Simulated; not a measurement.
# Si2Ir2La, a composed functional: a self-consistent calculation at fixed positions

Program: an electronic-structure code (development build), plane waves with its own PAW datasets. The cell is strained, with displaced atoms. It was generated, and needn't be a real material.

## Input

Lengths are in Å, energies in eV and positions fractional. Keys for the starting density, mixing and convergence are left out.

```yaml
crystal:
  lattice:
    - [0.048887, 4.013838, 0.036006]
    - [4.075605, 0.048887, 0.111178]
    - [1.923097, 1.986298, -4.907539]
  atoms:
    - { symbol: Si, position: [0.392343, 0.39159, 0.266176] }
    - { symbol: Si, position: [0.624877, 0.582137, 0.757694] }
    - { symbol: Ir, position: [0.724842, 0.279325, 0.478729] }
    - { symbol: Ir, position: [0.256078, 0.798514, 0.475033] }
    - { symbol: La, position: [0.01422, 0.021773, 0.978122] }
kpoints:
  mp_grid: { grid: [3, 3, 3], shift: [0, 0, 0] }
magnetization:
  spin_polarized: false
scf:
  occupations: { method: fermi_dirac }
hamiltonian:
  pseudopotentials: { kind: paw }
  xc: { exchange: pbe, correlation: pbe, exx: { coeff: 0.175 } }
basis:
  ecutwfc: 420
```

## Result

The hybrid ran on the mesh above. Its free energy and density were then corrected to a 5×5×4 mesh, by adding the change that a PBE run showed between the two meshes.

- Free energy: -31397.8945 eV per cell, -6279.5789 eV per atom (its zero depends on the PAW datasets)
- Valence electrons: 53
- k-points at the start of the run: 14
- Spin: not polarised

Electrons near each atom are the smooth valence density's integral over a sphere (radii in Å: Si 1.40, Ir 1.40, La 1.40). The spheres may overlap, only waves up to 11 Å⁻¹ are summed, and the values aren't ionic charges.

| Atom | Electrons |
|---|---|
| Si 1 | 4.85 |
| Si 2 | 4.03 |
| Ir 3 | 16.60 |
| Ir 4 | 16.42 |
| La 5 | 8.34 |

Long-wave Fourier components of the smooth valence density, as its integral over the cell times exp(-iG·r), in electrons:

| h k l | d, Å | Re | Im |
|---|---|---|---|
| 0 0 1 | 4.975 | -20.3 | -3.03 |
| 0 1 0 | 3.842 | 4.05 | -1.42 |
| 1 0 0 | 3.744 | 0.51 | -0.48 |
| 1 0 1 | 3.700 | 5.29 | 0.98 |
| 0 1 1 | 3.697 | 2.47 | 0.11 |
| 1 1 1 | 2.892 | -13.5 | 0.31 |
| 1 -1 0 | 2.825 | -12.6 | -5.82 |
| 0 1 -1 | 2.643 | 2.71 | -0.23 |
| 1 0 -1 | 2.578 | 5.59 | -0.83 |
| 1 1 0 | 2.558 | 19.3 | -3.61 |
| 1 0 2 | 2.535 | 2.51 | -0.13 |
| 0 1 2 | 2.505 | 4.27 | 0.34 |
| 0 0 2 | 2.487 | 16.7 | 5.49 |
| 1 -1 1 | 2.484 | 17.1 | 7.48 |

This state isn't known to be the ground state.
